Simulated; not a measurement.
# Li2Br3Rb, B3LYP: a self-consistent calculation at fixed positions

Program: an electronic-structure code (development build), plane waves with its own PAW datasets. The system is an isolated atom, molecule or cluster in a periodic box.

## Input

Lengths are in Å, energies in eV and positions fractional. Keys for the starting density, mixing and convergence are left out.

```yaml
crystal:
  lattice:
    - [17.078356, 0.0, 0.0]
    - [0.0, 17.078356, 0.0]
    - [0.0, 0.0, 17.078356]
  atoms:
    - { symbol: Li, position: [0.5, 0.5, 0.5] }
    - { symbol: Br, position: [0.409444933, 0.5, 0.388628503] }
    - { symbol: Br, position: [0.409444933, 0.5, 0.611371497] }
    - { symbol: Li, position: [0.318889866, 0.5, 0.722742994] }
    - { symbol: Br, position: [0.582106781, 0.37300099, 0.5] }
    - { symbol: Rb, position: [0.297593145, 0.62699901, 0.5] }
kpoints:
  mp_grid: { grid: [1, 1, 1], shift: [0, 0, 0] }
magnetization:
  spin_polarized: false
scf:
  occupations: { method: fermi_dirac }
hamiltonian:
  pseudopotentials: { kind: paw }
  xc: b3lyp
basis:
  ecutwfc: 420
```

## Result

- Free energy: -12077.7819 eV per cell, -2012.9636 eV per atom (its zero depends on the PAW datasets)
- Valence electrons: 36
- k-points at the start of the run: 1
- Spin: not polarised

Electrons near each atom are the smooth valence density's integral over a sphere (radii in Å: Li 1.40, Br 1.40, Rb 1.40). The spheres may overlap, only waves up to 11 Å⁻¹ are summed, and the values aren't ionic charges.

| Atom | Electrons |
|---|---|
| Li 1 | 2.64 |
| Br 2 | 6.06 |
| Br 3 | 6.08 |
| Li 4 | 2.29 |
| Br 5 | 6.04 |
| Rb 6 | 7.42 |

Long-wave Fourier components of the smooth valence density, as its integral over the cell times exp(-iG·r), in electrons:

| h k l | d, Å | Re | Im |
|---|---|---|---|
| 0 0 1 | 17.078 | -29.7 | 2.22 |
| 0 1 0 | 17.078 | -30.4 | 0.47 |
| 1 0 0 | 17.078 | -24.7 | -14.0 |
| 0 1 1 | 12.076 | 24.4 | -2.68 |
| 0 1 -1 | 12.076 | 24.4 | 1.71 |
| 1 0 1 | 12.076 | 22.4 | 9.33 |
| 1 0 -1 | 12.076 | 18.4 | 11.2 |
| 1 1 0 | 12.076 | 29.5 | 15.3 |
| 1 -1 0 | 12.076 | 13.5 | 9.77 |
| 1 1 1 | 9.860 | -27.1 | -10.6 |
| 1 1 -1 | 9.860 | -23.1 | -12.5 |
| 1 -1 1 | 9.860 | -11.5 | -5.25 |
| 1 -1 -1 | 9.860 | -7.63 | -7.08 |
| 0 0 2 | 8.539 | 16.9 | -0.82 |

This state isn't known to be the ground state.
